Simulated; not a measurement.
# Rh6As4Yb, PBE: a self-consistent calculation at fixed positions

Program: an electronic-structure code (development build), plane waves with its own PAW datasets. The cell is disordered. It was generated, and needn't be a real material.

## Input

Lengths are in Å, energies in eV and positions fractional. Keys for the starting density, mixing and convergence are left out.

```yaml
crystal:
  lattice:
    - [6.528965, 0.428122, -0.741044]
    - [-0.603293, 5.683915, -0.373997]
    - [0.343566, -0.659313, 4.94885]
  atoms:
    - { symbol: Rh, position: [0.779243, 0.33474, 0.033437] }
    - { symbol: Rh, position: [0.829911, 0.802463, 0.116493] }
    - { symbol: Rh, position: [0.479615, 0.588161, 0.950365] }
    - { symbol: As, position: [0.091337, 0.194475, 0.220531] }
    - { symbol: As, position: [0.974793, 0.619167, 0.66671] }
    - { symbol: As, position: [0.978567, 0.205305, 0.643159] }
    - { symbol: As, position: [0.187224, 0.813392, 0.043788] }
    - { symbol: Yb, position: [0.646524, 0.898282, 0.622088] }
    - { symbol: Rh, position: [0.650682, 0.377446, 0.518063] }
    - { symbol: Rh, position: [0.317218, 0.158228, 0.847939] }
    - { symbol: Rh, position: [0.300192, 0.57924, 0.4054] }
kpoints:
  mp_grid: { grid: [3, 3, 4], shift: [0.5, 0.0, 0.0] }
magnetization:
  spin_polarized: false
scf:
  occupations: { method: fermi_dirac }
  lower_state_search: "off"
hamiltonian:
  pseudopotentials: { kind: paw }
  xc: pbe
basis:
  ecutwfc: 420
```

## Result

- Free energy: -71634.6176 eV per cell, -6512.2380 eV per atom (its zero depends on the PAW datasets)
- Energy extrapolated to zero smearing: -71634.4149 eV per cell
- Valence electrons: 186
- k-points at the start of the run: 19
- Spin: not polarised

Electrons near each atom are the smooth valence density's integral over a sphere (radii in Å: Rh 1.40, As 1.40, Yb 1.40). The spheres may overlap, only waves up to 11 Å⁻¹ are summed, and the values aren't ionic charges.

| Atom | Electrons |
|---|---|
| Rh 1 | 16.46 |
| Rh 2 | 16.42 |
| Rh 3 | 16.47 |
| As 4 | 14.61 |
| As 5 | 14.48 |
| As 6 | 14.67 |
| As 7 | 14.65 |
| Yb 8 | 22.28 |
| Rh 9 | 16.39 |
| Rh 10 | 16.33 |
| Rh 11 | 16.28 |

Long-wave Fourier components of the smooth valence density, as its integral over the cell times exp(-iG·r), in electrons:

| h k l | d, Å | Re | Im |
|---|---|---|---|
| 1 0 0 | 6.570 | 5.23 | 11.9 |
| 0 1 0 | 5.604 | -10.2 | 2.10 |
| 0 0 1 | 4.892 | 5.90 | 16.3 |
| 1 -1 0 | 4.359 | 9.27 | 10.9 |
| 1 1 0 | 4.174 | 8.31 | -10.2 |
| 0 1 -1 | 4.127 | 2.11 | -1.39 |
| 1 0 -1 | 4.041 | 14.1 | -0.70 |
| 1 0 1 | 3.816 | -6.22 | -22.8 |
| 1 1 -1 | 3.523 | 10.8 | 9.29 |
| 1 -1 1 | 3.467 | 13.1 | -31.1 |
| 0 1 1 | 3.360 | 7.51 | 11.2 |
| 2 0 0 | 3.285 | -13.9 | -6.43 |
| 1 -1 -1 | 3.077 | 7.46 | -14.9 |
| 1 1 1 | 2.913 | 11.2 | -32.9 |

This state isn't known to be the ground state.
